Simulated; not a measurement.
# F8Mn2HW, PBE: a self-consistent calculation at fixed positions

Program: an electronic-structure code (development build), plane waves with its own PAW datasets. The cell is a crystal's, with a point defect. It was generated, and needn't be a real material.

## Input

Lengths are in Å, energies in eV and positions fractional. Keys for the starting density, mixing and convergence are left out.

```yaml
crystal:
  lattice:
    - [5.240963, -0.127437, 0.023704]
    - [-0.15229, 5.505235, -0.245028]
    - [0.107436, -0.213415, 4.775597]
  atoms:
    - { symbol: F, position: [0.258936, 0.375313, 0.111244] }
    - { symbol: F, position: [0.749235, 0.364699, 0.382325] }
    - { symbol: F, position: [0.759519, 0.622176, 0.908639] }
    - { symbol: F, position: [0.25919, 0.602887, 0.610829] }
    - { symbol: F, position: [0.208629, 0.104057, 0.554659] }
    - { symbol: F, position: [0.789055, 0.098698, 0.943801] }
    - { symbol: F, position: [0.79916, 0.888793, 0.442794] }
    - { symbol: F, position: [0.207548, 0.896843, 0.048826] }
    - { symbol: Mn, position: [0.499865, 0.678019, 0.24605], spin: 4.5 }
    - { symbol: Mn, position: [0.506367, 0.316715, 0.773266], spin: 4.5 }
    - { symbol: H, position: [0.987848, 0.169235, 0.250677] }
    - { symbol: W, position: [0.013836, 0.812425, 0.739742], spin: 1.0 }
kpoints:
  mp_grid: { grid: [4, 4, 4], shift: [0.0, 0.0, 0.0] }
magnetization:
  spin_polarized: true
scf:
  occupations: { method: fermi_dirac }
hamiltonian:
  pseudopotentials: { kind: paw }
  xc: pbe
basis:
  ecutwfc: 420
```

## Result

- Free energy: -24662.2086 eV per cell, -2055.1841 eV per atom (its zero depends on the PAW datasets)
- Energy extrapolated to zero smearing: -24662.1543 eV per cell
- Valence electrons: 101
- k-points at the start of the run: 36
- Spin: collinear
- Total spin moment of the cell: about 7.0 μB

Electrons near each atom are the smooth valence density's integral over a sphere (radii in Å: F 0.96, Mn 1.40, H 0.66, W 1.40). The spheres may overlap, only waves up to 11 Å⁻¹ are summed, and the values aren't ionic charges. The spin moments are the program's own, from other spheres that don't overlap.

| Atom | Electrons | Spin moment, μB |
|---|---|---|
| F 1 | 6.69 | 0.09 |
| F 2 | 6.64 | 0.05 |
| F 3 | 6.84 | 0.00 |
| F 4 | 6.84 | -0.02 |
| F 5 | 6.71 | 0.02 |
| F 6 | 6.70 | 0.02 |
| F 7 | 6.78 | 0.00 |
| F 8 | 6.81 | -0.03 |
| Mn 9 | 14.05 | 3.96 |
| Mn 10 | 14.01 | 4.01 |
| H 11 | 0.37 | -0.24 |
| W 12 | 13.48 | -0.82 |

Long-wave Fourier components of the smooth valence density, as its integral over the cell times exp(-iG·r), in electrons:

| h k l | d, Å | Re | Im |
|---|---|---|---|
| 0 1 0 | 5.484 | -4.57 | 8.38 |
| 1 0 0 | 5.234 | -7.55 | -0.38 |
| 0 0 1 | 4.761 | 2.17 | 8.62 |
| 1 -1 0 | 3.884 | 18.4 | -8.41 |
| 0 1 -1 | 3.763 | -7.49 | -4.80 |
| 1 1 0 | 3.695 | 19.2 | 8.52 |
| 1 0 1 | 3.564 | -1.15 | 8.84 |
| 1 0 -1 | 3.481 | -3.71 | -7.36 |
| 0 1 1 | 3.448 | 5.62 | 2.66 |
| 1 -1 1 | 3.135 | 24.7 | -0.56 |
| 1 1 -1 | 2.982 | 25.0 | -2.40 |
| 1 -1 -1 | 2.898 | -23.8 | -2.78 |
| 1 1 1 | 2.860 | -23.0 | 3.20 |
| 0 2 0 | 2.742 | -11.2 | 4.23 |

This state isn't known to be the ground state.
